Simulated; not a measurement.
# LiRuF6, r2SCAN: a self-consistent calculation at fixed positions

Program: an electronic-structure code (development build), plane waves with its own PAW datasets. The cell is a known structure type with other elements put in, at an estimated volume. It was generated, and needn't be a real material.

## Input

Lengths are in Å, energies in eV and positions fractional. Keys for the starting density, mixing and convergence are left out.

```yaml
crystal:
  lattice:
    - [2.54534706, 4.40867094, 0.0]
    - [-2.54534706, 4.40867094, 0.0]
    - [-2.54534706, 1.46955328, 4.56821607]
  atoms:
    - { symbol: Li, position: [0.5, 0.0, 0.5] }
    - { symbol: Ru, position: [0.0, 0.0, 0.0] }
    - { symbol: F, position: [0.238, 0.1248, 0.7609] }
    - { symbol: F, position: [0.6372, 0.4771, 0.7609] }
    - { symbol: F, position: [0.8857, 0.8763, 0.7609] }
    - { symbol: F, position: [0.762, 0.8752, 0.2391] }
    - { symbol: F, position: [0.3628, 0.5229, 0.2391] }
    - { symbol: F, position: [0.1143, 0.1237, 0.2391] }
kpoints:
  mp_grid: { grid: [4, 5, 4], shift: [0.5, 0.5, 0.0] }
magnetization:
  spin_polarized: false
scf:
  occupations: { method: fermi_dirac, width: 0.0959 }
  lower_state_search: "off"
hamiltonian:
  pseudopotentials: { kind: paw }
  xc: r2scan
basis:
  ecutwfc: 500
```

## Result

- Free energy: -10954.3051 eV per cell, -1369.2881 eV per atom (its zero depends on the PAW datasets)
- Energy extrapolated to zero smearing: -10954.1281 eV per cell
- Valence electrons: 61
- k-points at the start of the run: 40
- Spin: not polarised

Electrons near each atom are the smooth valence density's integral over a sphere (radii in Å: Li 1.40, Ru 1.40, F 0.96). The spheres may overlap, only waves up to 11 Å⁻¹ are summed, and the values aren't ionic charges.

| Atom | Electrons |
|---|---|
| Li 1 | 3.18 |
| Ru 2 | 16.00 |
| F 3 | 6.71 |
| F 4 | 6.71 |
| F 5 | 6.71 |
| F 6 | 6.71 |
| F 7 | 6.71 |
| F 8 | 6.71 |

Long-wave Fourier components of the smooth valence density, as its integral over the cell times exp(-iG·r), in electrons:

| h k l | d, Å | Re | Im |
|---|---|---|---|
| 0 0 1 | 4.568 | 12.5 | 0.00 |
| 0 1 1 | 4.197 | 11.7 | 0.00 |
| 1 0 0 | 4.197 | 11.7 | 0.00 |
| 1 1 0 | 4.197 | 11.7 | 0.00 |
| 1 1 1 | 3.708 | 17.9 | 0.00 |
| 0 1 0 | 3.708 | 17.9 | 0.00 |
| 1 0 -1 | 3.708 | 17.9 | 0.00 |
| 0 1 2 | 2.705 | 5.98 | 0.00 |
| 1 0 1 | 2.705 | 5.98 | 0.00 |
| 1 1 -1 | 2.705 | 5.98 | 0.00 |
| 1 -1 -1 | 2.545 | -4.10 | 0.00 |
| 1 2 1 | 2.545 | -4.10 | 0.00 |
| 2 1 0 | 2.545 | -4.10 | 0.00 |
| 0 1 -1 | 2.328 | 4.44 | 0.00 |

This state isn't known to be the ground state.
